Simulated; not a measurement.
# Al2S8P2, PBE: a self-consistent calculation at fixed positions

Program: an electronic-structure code (development build), plane waves with its own PAW datasets. The cell matches entry 1528186 of the Crystallography Open Database, at 1.029 times its volume per atom.

## Input

Lengths are in Å, energies in eV and positions fractional. Keys for the starting density, mixing and convergence are left out.

```yaml
crystal:
  lattice:
    - [5.663043, 0.0, 0.0]
    - [0.0, 5.723611, 0.0]
    - [0.0, 0.0, 9.135569]
  atoms:
    - { symbol: Al, position: [0.5, 0.0, 0.5] }
    - { symbol: S, position: [0.2, 0.26, 0.125] }
    - { symbol: S, position: [0.8, 0.74, 0.125] }
    - { symbol: S, position: [0.2, 0.74, 0.875] }
    - { symbol: S, position: [0.8, 0.26, 0.875] }
    - { symbol: Al, position: [0.0, 0.0, 0.0] }
    - { symbol: S, position: [0.74, 0.8, 0.63] }
    - { symbol: S, position: [0.26, 0.2, 0.63] }
    - { symbol: S, position: [0.74, 0.2, 0.37] }
    - { symbol: S, position: [0.26, 0.8, 0.37] }
    - { symbol: P, position: [0.0, 0.5, 0.0] }
    - { symbol: P, position: [0.0, 0.0, 0.5] }
kpoints:
  mp_grid: { grid: [3, 3, 2], shift: [0.0, 0.5, 0.0] }
magnetization:
  spin_polarized: false
scf:
  occupations: { method: fermi_dirac }
  lower_state_search: "off"
hamiltonian:
  pseudopotentials: { kind: paw }
  xc: pbe
basis:
  ecutwfc: 420
```

## Result

- Free energy: -9808.3462 eV per cell, -817.3622 eV per atom (its zero depends on the PAW datasets)
- Energy extrapolated to zero smearing: -9808.3460 eV per cell
- Valence electrons: 64
- k-points at the start of the run: 8
- Spin: not polarised

Electrons near each atom are the smooth valence density's integral over a sphere (radii in Å: Al 1.40, S 1.32, P 1.39). The spheres may overlap, only waves up to 11 Å⁻¹ are summed, and the values aren't ionic charges.

| Atom | Electrons |
|---|---|
| Al 1 | 3.17 |
| S 2 | 5.46 |
| S 3 | 5.46 |
| S 4 | 5.46 |
| S 5 | 5.46 |
| Al 6 | 2.85 |
| S 7 | 5.39 |
| S 8 | 5.39 |
| S 9 | 5.39 |
| S 10 | 5.39 |
| P 11 | 5.24 |
| P 12 | 4.80 |

Long-wave Fourier components of the smooth valence density, as its integral over the cell times exp(-iG·r), in electrons:

| h k l | d, Å | Re | Im |
|---|---|---|---|
| 0 0 1 | 9.136 | 0.52 | 0.00 |
| 0 1 0 | 5.724 | 8.31 | 0.00 |
| 1 0 0 | 5.663 | 11.9 | 0.00 |
| 0 1 1 | 4.850 | -10.8 | 0.00 |
| 0 1 -1 | 4.850 | -10.8 | 0.00 |
| 1 0 1 | 4.813 | 7.56 | 0.00 |
| 1 0 -1 | 4.813 | 7.56 | 0.00 |
| 0 0 2 | 4.568 | 8.04 | 0.00 |
| 1 1 0 | 4.026 | -0.67 | 0.00 |
| 1 -1 0 | 4.026 | -0.67 | 0.00 |
| 1 1 1 | 3.684 | -2.65 | -0.26 |
| 1 1 -1 | 3.684 | -2.65 | 0.26 |
| 1 -1 1 | 3.684 | -2.65 | 0.26 |
| 1 -1 -1 | 3.684 | -2.65 | -0.26 |

This state isn't known to be the ground state.
